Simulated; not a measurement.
# Li2Cu2Re2O8, PBE +U: a self-consistent calculation at fixed positions

Program: an electronic-structure code (development build), plane waves with its own PAW datasets. The cell is a known structure type with other elements put in, at an estimated volume. It was generated, and needn't be a real material.

## Input

Lengths are in Å, energies in eV and positions fractional. Keys for the starting density, mixing and convergence are left out.

```yaml
crystal:
  lattice:
    - [0.0, 5.89729773, 0.0]
    - [5.74806356, 0.0, 0.0]
    - [2.87403128, 2.94864937, -4.44556154]
  atoms:
    - { symbol: Li, position: [0.0, 0.0, 0.5] }
    - { symbol: Li, position: [0.0, 0.5, 0.5] }
    - { symbol: Cu, position: [0.0, 0.0, 0.0] }
    - { symbol: Cu, position: [0.5, 0.0, 0.0] }
    - { symbol: Re, position: [0.636, 0.386, 0.228] }
    - { symbol: Re, position: [0.364, 0.614, 0.772] }
    - { symbol: O, position: [0.2912, 0.2748, 0.4504] }
    - { symbol: O, position: [0.7584, 0.2748, 0.4504] }
    - { symbol: O, position: [0.7088, 0.7252, 0.5496] }
    - { symbol: O, position: [0.2416, 0.7252, 0.5496] }
    - { symbol: O, position: [0.2493, 0.2345, 0.0014] }
    - { symbol: O, position: [0.2493, 0.7641, 0.0014] }
    - { symbol: O, position: [0.7507, 0.2359, 0.9986] }
    - { symbol: O, position: [0.7507, 0.7655, 0.9986] }
kpoints:
  mp_grid: { grid: [4, 4, 4], shift: [0.0, 0.0, 0.0] }
magnetization:
  spin_polarized: true
scf:
  occupations: { method: cold, width: 0.0543 }
hamiltonian:
  pseudopotentials: { kind: paw }
  xc: pbe
  hubbard:
    projectors: all-electron-ortho-atomic
    sites:
      - { species: Cu, l: d, u_eff: 6.66 }
      - { species: Re, l: d, u_eff: 2.28 }
basis:
  ecutwfc: 420
```

## Result

- Free energy: -39925.3934 eV per cell, -2851.8138 eV per atom (its zero depends on the PAW datasets)
- Energy extrapolated to zero smearing: -39925.3942 eV per cell
- Valence electrons: 122
- k-points at the start of the run: 36 (the crystal's symmetry wasn't imposed)
- Spin: collinear
- Total spin moment of the cell: about 2.0 μB

Electrons near each atom are the smooth valence density's integral over a sphere (radii in Å: Li 1.40, Cu 1.40, Re 1.40, O 0.95). The spheres may overlap, only waves up to 11 Å⁻¹ are summed, and the values aren't ionic charges. The spin moments are the program's own, from other spheres that don't overlap.

| Atom | Electrons | Spin moment, μB |
|---|---|---|
| Li 1 | 3.04 | 0.01 |
| Li 2 | 3.04 | 0.01 |
| Cu 3 | 18.99 | -0.02 |
| Cu 4 | 18.99 | -0.02 |
| Re 5 | 15.50 | 0.34 |
| Re 6 | 15.50 | 0.34 |
| O 7 | 5.85 | 0.05 |
| O 8 | 5.85 | 0.05 |
| O 9 | 5.85 | 0.05 |
| O 10 | 5.85 | 0.05 |
| O 11 | 5.78 | 0.02 |
| O 12 | 5.78 | 0.02 |
| O 13 | 5.78 | 0.02 |
| O 14 | 5.78 | 0.02 |

Long-wave Fourier components of the smooth valence density, as its integral over the cell times exp(-iG·r), in electrons:

| h k l | d, Å | Re | Im |
|---|---|---|---|
| 1 0 1 | 4.915 | 12.4 | 0.00 |
| 1 0 0 | 4.915 | -12.4 | 0.00 |
| 0 1 0 | 4.827 | 15.5 | 0.00 |
| 0 1 1 | 4.827 | 15.5 | 0.00 |
| 0 0 1 | 4.446 | 32.8 | 0.00 |
| 1 1 1 | 4.116 | 0.00 | 0.02 |
| 1 -1 0 | 4.116 | 0.00 | -0.02 |
| 1 -1 1 | 3.020 | -16.5 | -0.01 |
| 1 1 0 | 3.020 | 16.5 | 0.01 |
| 1 1 2 | 3.020 | -16.5 | 0.01 |
| 1 -1 -1 | 3.020 | 16.5 | -0.01 |
| 2 0 1 | 2.949 | 9.37 | 0.00 |
| 0 2 1 | 2.874 | 40.7 | 0.00 |
| 1 0 2 | 2.648 | 13.6 | 0.00 |

This state isn't known to be the ground state.
